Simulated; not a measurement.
# TeCu2MgO11N, r2SCAN +U: a self-consistent calculation at fixed positions

Program: an electronic-structure code (development build), plane waves with its own PAW datasets. The cell is a crystal's, with a point defect. It was generated, and needn't be a real material.

## Input

Lengths are in Å, energies in eV and positions fractional. Keys for the starting density, mixing and convergence are left out.

```yaml
crystal:
  lattice:
    - [2.702955, 4.679553, -0.001018]
    - [-2.697537, 4.676424, -0.002105]
    - [0.001988, -0.003297, 9.871341]
  atoms:
    - { symbol: Te, position: [0.01143, 0.00108, 0.996297] }
    - { symbol: Cu, position: [0.332559, 0.342416, 0.985418] }
    - { symbol: Cu, position: [0.672961, 0.678726, 0.002002] }
    - { symbol: Mg, position: [0.993203, 0.001617, 0.502186] }
    - { symbol: O, position: [0.322293, 0.669429, 0.116419] }
    - { symbol: O, position: [0.01212, 0.307131, 0.106761] }
    - { symbol: O, position: [0.719318, 0.975331, 0.09684] }
    - { symbol: O, position: [0.989569, 0.688019, 0.906348] }
    - { symbol: O, position: [0.683947, 0.306282, 0.894758] }
    - { symbol: O, position: [0.30041, 0.009687, 0.890422] }
    - { symbol: O, position: [0.315488, 0.682026, 0.3749] }
    - { symbol: "N", position: [0.000357, 0.311902, 0.384504] }
    - { symbol: O, position: [0.678838, 0.014254, 0.37995] }
    - { symbol: O, position: [0.980861, 0.701066, 0.628487] }
    - { symbol: O, position: [0.708044, 0.281209, 0.623421] }
    - { symbol: O, position: [0.303547, 0.011903, 0.609511] }
  symmetry: { detect: false, time_reversal: true }
kpoints:
  mp_grid: { grid: [4, 4, 2], shift: [0.0, 0.0, 0.0] }
magnetization:
  spin_polarized: true
scf:
  occupations: { method: fermi_dirac }
  lower_state_search: "off"
hamiltonian:
  pseudopotentials: { kind: paw }
  xc: r2scan
  hubbard: { projectors: atomic, sites: [{ species: Cu, l: d, u_eff: 2.34 }] }
basis:
  ecutwfc: 500
```

## Result

- Free energy: -28787.2891 eV per cell, -1799.2056 eV per atom (its zero depends on the PAW datasets)
- Energy extrapolated to zero smearing: -28787.2189 eV per cell
- Valence electrons: 135
- k-points at the start of the run: 20
- Spin: collinear
- Total spin moment of the cell: about 9.0 μB

Electrons near each atom are the smooth valence density's integral over a sphere (radii in Å: Te 1.40, Cu 1.40, Mg 1.40, O 0.95, N 1.02). The spheres may overlap, only waves up to 11 Å⁻¹ are summed, and the values aren't ionic charges. The spin moments are the program's own, from other spheres that don't overlap.

| Atom | Electrons | Spin moment, μB |
|---|---|---|
| Te 1 | 15.04 | -0.01 |
| Cu 2 | 18.54 | 0.81 |
| Cu 3 | 18.57 | 0.81 |
| Mg 4 | 9.91 | -0.03 |
| O 5 | 5.50 | 0.51 |
| O 6 | 5.60 | 0.31 |
| O 7 | 5.65 | 0.40 |
| O 8 | 5.68 | 0.38 |
| O 9 | 5.62 | 0.35 |
| O 10 | 5.66 | 0.24 |
| O 11 | 5.16 | 1.47 |
| N 12 | 4.08 | -2.18 |
| O 13 | 5.19 | 1.38 |
| O 14 | 5.17 | 1.47 |
| O 15 | 5.20 | 1.37 |
| O 16 | 5.19 | 1.37 |

Long-wave Fourier components of the smooth valence density, as its integral over the cell times exp(-iG·r), in electrons:

| h k l | d, Å | Re | Im |
|---|---|---|---|
| 0 0 1 | 9.871 | 45.2 | 2.35 |
| 0 0 2 | 4.936 | 63.6 | 1.59 |
| 1 0 0 | 4.680 | 9.51 | 0.66 |
| 1 1 0 | 4.678 | 7.91 | 2.94 |
| 0 1 0 | 4.675 | 10.5 | 0.91 |
| 1 0 1 | 4.229 | -10.2 | 0.73 |
| 1 0 -1 | 4.229 | -10.3 | -1.63 |
| 1 1 -1 | 4.228 | -13.2 | 1.72 |
| 1 1 1 | 4.226 | -14.8 | -0.81 |
| 0 1 -1 | 4.226 | -17.1 | 0.57 |
| 0 1 1 | 4.224 | -10.7 | 2.53 |
| 1 1 -2 | 3.396 | 4.15 | 1.11 |
| 1 0 2 | 3.396 | 7.83 | -2.99 |
| 1 0 -2 | 3.396 | 1.24 | 4.78 |

This state isn't known to be the ground state.
